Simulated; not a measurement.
# As2O6Ba6B2, a composed functional: a self-consistent calculation at fixed positions

Program: an electronic-structure code (development build), plane waves with its own PAW datasets. The cell matches entry 8103921 of the Crystallography Open Database, at 0.981 times its volume per atom.

## Input

Lengths are in Å, energies in eV and positions fractional. Keys for the starting density, mixing and convergence are left out.

```yaml
crystal:
  lattice:
    - [5.492674, 0.0, 0.0]
    - [-2.746337, 4.756797, 0.0]
    - [0.0, 0.0, 13.519054]
  atoms:
    - { symbol: As, position: [0.0, 0.0, 0.0] }
    - { symbol: As, position: [0.0, 0.0, 0.5] }
    - { symbol: O, position: [0.5225, 0.045, 0.25] }
    - { symbol: O, position: [0.4775, 0.5225, 0.75] }
    - { symbol: O, position: [0.955, 0.4775, 0.25] }
    - { symbol: O, position: [0.4775, 0.955, 0.75] }
    - { symbol: O, position: [0.5225, 0.4775, 0.25] }
    - { symbol: O, position: [0.045, 0.5225, 0.75] }
    - { symbol: Ba, position: [0.33333, 0.66667, 0.09945] }
    - { symbol: Ba, position: [0.66666, 0.33333, 0.59945] }
    - { symbol: Ba, position: [0.33333, 0.66667, 0.40055] }
    - { symbol: Ba, position: [0.66667, 0.33334, 0.90055] }
    - { symbol: B, position: [0.33333, 0.66667, 0.75] }
    - { symbol: B, position: [0.66666, 0.33333, 0.25] }
    - { symbol: Ba, position: [0.0, 0.0, 0.25] }
    - { symbol: Ba, position: [0.0, 0.0, 0.75] }
kpoints:
  mp_grid: { grid: [4, 4, 2], shift: [0.0, 0.0, 0.0] }
magnetization:
  spin_polarized: false
scf:
  occupations: { method: gaussian, width: 0.2502 }
  lower_state_search: "off"
hamiltonian:
  pseudopotentials: { kind: paw }
  xc: { exchange: r2scan, correlation: pbe }
basis:
  ecutwfc: 500
```

## Result

- Free energy: -49261.7554 eV per cell, -3078.8597 eV per atom (its zero depends on the PAW datasets)
- Energy extrapolated to zero smearing: -49261.7554 eV per cell
- Valence electrons: 132
- k-points at the start of the run: 8
- Spin: not polarised

Electrons near each atom are the smooth valence density's integral over a sphere (radii in Å: As 1.40, O 0.95, Ba 1.40, B 1.15). The spheres may overlap, only waves up to 11 Å⁻¹ are summed, and the values aren't ionic charges.

| Atom | Electrons |
|---|---|
| As 1 | 14.11 |
| As 2 | 14.11 |
| O 3 | 5.92 |
| O 4 | 5.92 |
| O 5 | 5.92 |
| O 6 | 5.92 |
| O 7 | 5.92 |
| O 8 | 5.92 |
| Ba 9 | 7.36 |
| Ba 10 | 7.36 |
| Ba 11 | 7.36 |
| Ba 12 | 7.36 |
| B 13 | 5.44 |
| B 14 | 5.44 |
| Ba 15 | 7.42 |
| Ba 16 | 7.42 |

Long-wave Fourier components of the smooth valence density, as the integral over the cell of the density times exp(-iG·r), in electrons:

| h k l | d, Å | Re | Im |
|---|---|---|---|
| 0 0 2 | 6.760 | -17.5 | 0.00 |
| 1 0 0 | 4.757 | 12.8 | 0.00 |
| 1 -1 0 | 4.757 | 12.8 | 0.00 |
| 0 1 0 | 4.757 | 12.8 | 0.00 |
| 1 0 1 | 4.487 | -2.57 | 0.00 |
| 1 0 -1 | 4.487 | 2.57 | 0.00 |
| 1 -1 1 | 4.487 | 2.57 | 0.00 |
| 1 -1 -1 | 4.487 | -2.57 | 0.00 |
| 0 1 1 | 4.487 | 2.57 | 0.00 |
| 0 1 -1 | 4.487 | -2.57 | 0.00 |
| 0 1 2 | 3.890 | 22.8 | 0.00 |
| 0 1 -2 | 3.890 | 22.8 | 0.00 |
| 1 0 2 | 3.890 | 22.8 | 0.00 |
| 1 0 -2 | 3.890 | 22.8 | 0.00 |

This state isn't known to be the ground state.
